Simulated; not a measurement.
# RbNbO3, a composed functional: a self-consistent calculation at fixed positions

Program: an electronic-structure code (development build), plane waves with its own PAW datasets. The cell matches entry 1568981 of the Crystallography Open Database, at 0.990 times its volume per atom.

## Input

Lengths are in Å, energies in eV and positions fractional. Keys for the starting density, mixing and convergence are left out.

```yaml
crystal:
  lattice:
    - [-3.978469, 0.0, 0.0]
    - [0.0, -2.901631, 2.922383]
    - [0.0, 2.901631, 2.922383]
  atoms:
    - { symbol: Rb, position: [0.0, 0.0, 0.0] }
    - { symbol: Nb, position: [0.5, 0.5206, 0.5206], spin: 1.0 }
    - { symbol: O, position: [0.0, 0.4644, 0.4644] }
    - { symbol: O, position: [0.5, 0.9632, 0.4906] }
    - { symbol: O, position: [0.5, 0.4906, 0.9632] }
kpoints:
  mp_grid: { grid: [3, 3, 3], shift: [0, 0, 0] }
magnetization:
  spin_polarized: true
scf:
  occupations: { method: fermi_dirac }
hamiltonian:
  pseudopotentials: { kind: paw }
  xc:
    exchange: pbe
    correlation: pbe
    exx: [{ coeff: 0.303, omega: 1.075 }, { coeff: 0.125 }]
basis:
  ecutwfc: 420
```

## Result

The hybrid ran on the mesh above. Its free energy and density were then corrected to a 5×5×5 mesh, by adding the change that a PBE run showed between the two meshes.

- Free energy: -9530.4380 eV per cell, -1906.0876 eV per atom (its zero depends on the PAW datasets)
- Valence electrons: 40
- k-points at the start of the run: 8
- Spin: collinear, with every site's spin moment under 0.01 μB

Electrons near each atom are the smooth valence density's integral over a sphere (radii in Å: Rb 1.40, Nb 1.40, O 0.95). The spheres may overlap, only waves up to 11 Å⁻¹ are summed, and the values aren't ionic charges.

| Atom | Electrons |
|---|---|
| Rb 1 | 7.57 |
| Nb 2 | 12.09 |
| O 3 | 5.77 |
| O 4 | 5.79 |
| O 5 | 5.79 |

Long-wave Fourier components of the smooth valence density, as its integral over the cell times exp(-iG·r), in electrons:

| h k l | d, Å | Re | Im |
|---|---|---|---|
| 0 0 1 | 4.118 | -8.01 | 0.89 |
| 0 1 0 | 4.118 | -8.01 | 0.89 |
| 1 0 0 | 3.978 | -7.91 | 0.00 |
| 0 1 1 | 2.922 | 5.71 | -2.36 |
| 0 1 -1 | 2.902 | 6.04 | 0.00 |
| 1 0 1 | 2.861 | 5.92 | -2.59 |
| 1 0 -1 | 2.861 | 5.92 | 2.59 |
| 1 1 0 | 2.861 | 5.92 | -2.59 |
| 1 -1 0 | 2.861 | 5.92 | 2.59 |
| 1 1 1 | 2.355 | 8.52 | 5.08 |
| 1 -1 -1 | 2.355 | 8.52 | -5.08 |
| 1 1 -1 | 2.344 | 8.88 | 0.00 |
| 1 -1 1 | 2.344 | 8.88 | 0.00 |
| 0 0 2 | 2.059 | 14.6 | 2.22 |

This state isn't known to be the ground state.
